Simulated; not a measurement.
# SeRb2Cl6, PBE with spin-orbit coupling: a self-consistent calculation at fixed positions

Program: an electronic-structure code (development build), plane waves with its own PAW datasets. The cell matches entry 1010186 of the Crystallography Open Database, at 1.029 times its volume per atom.

## Input

Lengths are in Å, energies in eV and positions fractional. Keys for the starting density, mixing and convergence are left out.

```yaml
crystal:
  lattice:
    - [0.0, 5.036528, 5.036528]
    - [5.036528, 0.0, 5.036528]
    - [5.036528, 5.036528, 0.0]
  atoms:
    - { symbol: Se, position: [0.0, 0.0, 0.0] }
    - { symbol: Rb, position: [0.25, 0.25, 0.25] }
    - { symbol: Rb, position: [0.75, 0.75, 0.75] }
    - { symbol: Cl, position: [0.76, 0.24, 0.24] }
    - { symbol: Cl, position: [0.24, 0.76, 0.24] }
    - { symbol: Cl, position: [0.24, 0.76, 0.76] }
    - { symbol: Cl, position: [0.76, 0.24, 0.76] }
    - { symbol: Cl, position: [0.24, 0.24, 0.76] }
    - { symbol: Cl, position: [0.76, 0.76, 0.24] }
kpoints:
  mp_grid: { grid: [3, 3, 3], shift: [0.0, 0.0, 0.0] }
magnetization:
  noncollinear: true
  spin_orbit: true
scf:
  occupations: { method: fermi_dirac }
hamiltonian:
  pseudopotentials: { kind: paw_fr }
  xc: pbe
basis:
  ecutwfc: 420
```

## Result

- Free energy: -18492.2169 eV per cell, -2054.6908 eV per atom (its zero depends on the PAW datasets)
- Energy extrapolated to zero smearing: -18492.2169 eV per cell
- Valence electrons: 76
- k-points at the start of the run: 4
- Spin: spinor wavefunctions, with every site's spin moment under 0.01 μB

Electrons near each atom are the smooth valence density's integral over a sphere (radii in Å: Se 1.40, Rb 1.40, Cl 1.28). The spheres may overlap, only waves up to 11 Å⁻¹ are summed, and the values aren't ionic charges.

| Atom | Electrons |
|---|---|
| Se 1 | 14.83 |
| Rb 2 | 7.43 |
| Rb 3 | 7.43 |
| Cl 4 | 6.18 |
| Cl 5 | 6.18 |
| Cl 6 | 6.18 |
| Cl 7 | 6.18 |
| Cl 8 | 6.18 |
| Cl 9 | 6.18 |

Long-wave Fourier components of the smooth valence density, as its integral over the cell times exp(-iG·r), in electrons:

| h k l | d, Å | Re | Im |
|---|---|---|---|
| 0 0 1 | 5.816 | 16.1 | 0.00 |
| 0 1 0 | 5.816 | 16.1 | 0.00 |
| 1 0 0 | 5.816 | 16.1 | 0.00 |
| 1 1 1 | 5.816 | 16.1 | 0.00 |
| 0 1 1 | 5.037 | 11.5 | 0.00 |
| 1 0 1 | 5.037 | 11.5 | 0.00 |
| 1 1 0 | 5.037 | 11.5 | 0.00 |
| 0 1 -1 | 3.561 | 13.2 | 0.00 |
| 1 0 -1 | 3.561 | 13.2 | 0.00 |
| 1 1 2 | 3.561 | 13.2 | 0.00 |
| 1 -1 0 | 3.561 | 13.2 | 0.00 |
| 1 2 1 | 3.561 | 13.2 | 0.00 |
| 2 1 1 | 3.561 | 13.2 | 0.00 |
| 0 1 2 | 3.037 | 10.2 | 0.00 |

This state isn't known to be the ground state.
